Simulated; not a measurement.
# Rh4Ti4C4, r2SCAN: a self-consistent calculation at fixed positions

Program: an electronic-structure code (development build), plane waves with its own PAW datasets. The cell is a known structure type with other elements put in, at an estimated volume. It was generated, and needn't be a real material.

## Input

Lengths are in Å, energies in eV and positions fractional. Keys for the starting density, mixing and convergence are left out.

```yaml
crystal:
  lattice:
    - [5.752156, 0.0, 0.0]
    - [0.0, 3.46546, 0.0]
    - [0.0, 0.0, 6.709335]
  atoms:
    - { symbol: Rh, position: [0.855, 0.25, 0.064] }
    - { symbol: Rh, position: [0.645, 0.75, 0.564] }
    - { symbol: Rh, position: [0.355, 0.25, 0.436] }
    - { symbol: Rh, position: [0.145, 0.75, 0.936] }
    - { symbol: Ti, position: [0.972, 0.25, 0.684] }
    - { symbol: Ti, position: [0.528, 0.75, 0.184] }
    - { symbol: Ti, position: [0.472, 0.25, 0.816] }
    - { symbol: Ti, position: [0.028, 0.75, 0.316] }
    - { symbol: C, position: [0.243, 0.25, 0.122] }
    - { symbol: C, position: [0.257, 0.75, 0.622] }
    - { symbol: C, position: [0.743, 0.25, 0.378] }
    - { symbol: C, position: [0.757, 0.75, 0.878] }
kpoints:
  mp_grid: { grid: [3, 5, 3], shift: [0.5, 0.0, 0.5] }
magnetization:
  spin_polarized: false
scf:
  occupations: { method: fermi_dirac, width: 0.045 }
  lower_state_search: "off"
hamiltonian:
  pseudopotentials: { kind: paw }
  xc: r2scan
basis:
  ecutwfc: 500
```

## Result

- Free energy: -36688.2207 eV per cell, -3057.3517 eV per atom (its zero depends on the PAW datasets)
- Energy extrapolated to zero smearing: -36688.1912 eV per cell
- Valence electrons: 132
- k-points at the start of the run: 12
- Spin: not polarised

Electrons near each atom are the smooth valence density's integral over a sphere (radii in Å: Rh 1.40, Ti 1.40, C 1.06). The spheres may overlap, only waves up to 11 Å⁻¹ are summed, and the values aren't ionic charges.

| Atom | Electrons |
|---|---|
| Rh 1 | 16.88 |
| Rh 2 | 16.88 |
| Rh 3 | 16.88 |
| Rh 4 | 16.88 |
| Ti 5 | 11.16 |
| Ti 6 | 11.16 |
| Ti 7 | 11.16 |
| Ti 8 | 11.16 |
| C 9 | 3.74 |
| C 10 | 3.74 |
| C 11 | 3.74 |
| C 12 | 3.74 |

Long-wave Fourier components of the smooth valence density, as its integral over the cell times exp(-iG·r), in electrons:

| h k l | d, Å | Re | Im |
|---|---|---|---|
| 1 0 1 | 4.367 | 16.2 | 0.00 |
| 1 0 -1 | 4.367 | 16.2 | 0.00 |
| 0 0 2 | 3.355 | 11.4 | 0.00 |
| 0 1 1 | 3.079 | 3.42 | 0.00 |
| 0 1 -1 | 3.079 | -3.42 | 0.00 |
| 1 0 2 | 2.898 | 18.5 | 0.00 |
| 1 0 -2 | 2.898 | -18.5 | 0.00 |
| 2 0 0 | 2.876 | 7.30 | 0.00 |
| 1 1 1 | 2.715 | 20.7 | 0.00 |
| 1 1 -1 | 2.715 | 20.7 | 0.00 |
| 1 -1 1 | 2.715 | -20.7 | 0.00 |
| 1 -1 -1 | 2.715 | -20.7 | 0.00 |
| 2 0 1 | 2.643 | 5.78 | 0.00 |
| 2 0 -1 | 2.643 | -5.78 | 0.00 |

This state isn't known to be the ground state.
